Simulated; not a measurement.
# K2NaNiF6, a composed functional: a self-consistent calculation at fixed positions

Program: an electronic-structure code (development build), plane waves with its own PAW datasets. The cell is a known structure type with other elements put in, at an estimated volume. It was generated, and needn't be a real material.

## Input

Lengths are in Å, energies in eV and positions fractional. Keys for the starting density, mixing and convergence are left out.

```yaml
crystal:
  lattice:
    - [0.0, 3.97676688, 3.97676688]
    - [3.97676688, 0.0, 3.97676688]
    - [3.97676688, 3.97676688, 0.0]
  atoms:
    - { symbol: K, position: [0.25, 0.25, 0.25] }
    - { symbol: K, position: [0.75, 0.75, 0.75] }
    - { symbol: Na, position: [0.5, 0.5, 0.5] }
    - { symbol: Ni, position: [0.0, 0.0, 0.0] }
    - { symbol: F, position: [0.7775, 0.2225, 0.2225] }
    - { symbol: F, position: [0.2225, 0.7775, 0.2225] }
    - { symbol: F, position: [0.2225, 0.7775, 0.7775] }
    - { symbol: F, position: [0.7775, 0.2225, 0.7775] }
    - { symbol: F, position: [0.2225, 0.2225, 0.7775] }
    - { symbol: F, position: [0.7775, 0.7775, 0.2225] }
kpoints:
  mp_grid: { grid: [4, 4, 4], shift: [0.0, 0.0, 0.0] }
magnetization:
  spin_polarized: false
scf:
  occupations: { method: fermi_dirac, width: 0.045 }
  lower_state_search: "off"
hamiltonian:
  pseudopotentials: { kind: paw }
  xc: { exchange: r2scan, correlation: pbe }
basis:
  ecutwfc: 500
```

## Result

- Free energy: -15285.6372 eV per cell, -1528.5637 eV per atom (its zero depends on the PAW datasets)
- Energy extrapolated to zero smearing: -15285.6085 eV per cell
- Valence electrons: 87
- k-points at the start of the run: 8
- Spin: not polarised

Electrons near each atom are the smooth valence density's integral over a sphere (radii in Å: K 1.40, Na 1.40, Ni 1.38, F 0.96). The spheres may overlap, only waves up to 11 Å⁻¹ are summed, and the values aren't ionic charges.

| Atom | Electrons |
|---|---|
| K 1 | 7.85 |
| K 2 | 7.85 |
| Na 3 | 8.58 |
| Ni 4 | 20.13 |
| F 5 | 6.81 |
| F 6 | 6.81 |
| F 7 | 6.81 |
| F 8 | 6.81 |
| F 9 | 6.81 |
| F 10 | 6.81 |

Long-wave Fourier components of the smooth valence density, as its integral over the cell times exp(-iG·r), in electrons:

| h k l | d, Å | Re | Im |
|---|---|---|---|
| 0 1 0 | 4.592 | 14.4 | 0.00 |
| 1 0 0 | 4.592 | 14.4 | 0.00 |
| 0 0 1 | 4.592 | 14.4 | 0.00 |
| 1 1 1 | 4.592 | 14.4 | 0.00 |
| 1 1 0 | 3.977 | 22.8 | 0.00 |
| 0 1 1 | 3.977 | 22.8 | 0.00 |
| 1 0 1 | 3.977 | 22.8 | 0.00 |
| 1 -1 0 | 2.812 | 19.5 | 0.00 |
| 0 1 -1 | 2.812 | 19.5 | 0.00 |
| 1 0 -1 | 2.812 | 19.5 | 0.00 |
| 1 2 1 | 2.812 | 19.5 | 0.00 |
| 2 1 1 | 2.812 | 19.5 | 0.00 |
| 1 1 2 | 2.812 | 19.5 | 0.00 |
| 0 2 1 | 2.398 | 4.37 | 0.00 |

This state isn't known to be the ground state.
